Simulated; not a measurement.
# Zn, r2SCAN: a self-consistent calculation at fixed positions

Program: an electronic-structure code (development build), plane waves with its own PAW datasets. The cell is a known structure type with other elements put in, then strained and with its atoms displaced. It was generated, and needn't be a real material.

## Input

Lengths are in Å, energies in eV and positions fractional. Keys for the starting density, mixing and convergence are left out.

```yaml
crystal:
  lattice:
    - [-0.001277, 1.90804, 1.911563]
    - [1.913206, -0.000715, 1.911001]
    - [1.913557, 1.907828, -0.001066]
  atoms:
    - { symbol: Zn, position: [0.010915, 0.966186, 0.016602] }
kpoints:
  mp_grid: { grid: [8, 8, 8], shift: [0.0, 0.0, 0.0] }
magnetization:
  spin_polarized: false
scf:
  occupations: { method: fermi_dirac }
  lower_state_search: "off"
hamiltonian:
  pseudopotentials: { kind: paw }
  xc: r2scan
basis:
  ecutwfc: 500
```

## Result

- Free energy: -3325.6350 eV per cell, -3325.6350 eV per atom (its zero depends on the PAW datasets)
- Energy extrapolated to zero smearing: -3325.6265 eV per cell
- Valence electrons: 12
- k-points at the start of the run: 260
- Spin: not polarised

Electrons near each atom are the smooth valence density's integral over a sphere (radii in Å: Zn 1.40). The spheres may overlap, only waves up to 11 Å⁻¹ are summed, and the values aren't ionic charges.

| Atom | Electrons |
|---|---|
| Zn 1 | 11.51 |

Long-wave Fourier components of the smooth valence density, as its integral over the cell times exp(-iG·r), in electrons:

| h k l | d, Å | Re | Im |
|---|---|---|---|
| 1 0 0 | 2.208 | 6.86 | -0.47 |
| 0 0 1 | 2.208 | 6.84 | -0.72 |
| 0 1 0 | 2.207 | 6.72 | 1.45 |
| 1 1 1 | 2.206 | 6.87 | 0.27 |
| 0 1 1 | 1.914 | 6.09 | 0.66 |
| 1 1 0 | 1.912 | 6.06 | 0.88 |
| 1 0 1 | 1.908 | 6.02 | -1.05 |
| 1 0 -1 | 1.353 | 4.31 | 0.15 |
| 1 2 1 | 1.352 | 4.17 | 1.07 |
| 1 -1 0 | 1.352 | 4.14 | -1.19 |
| 1 1 2 | 1.351 | 4.30 | -0.28 |
| 0 1 -1 | 1.351 | 4.09 | 1.34 |
| 2 1 1 | 1.350 | 4.30 | -0.12 |
| 1 -1 -1 | 1.154 | 3.38 | -0.60 |

This state isn't known to be the ground state.
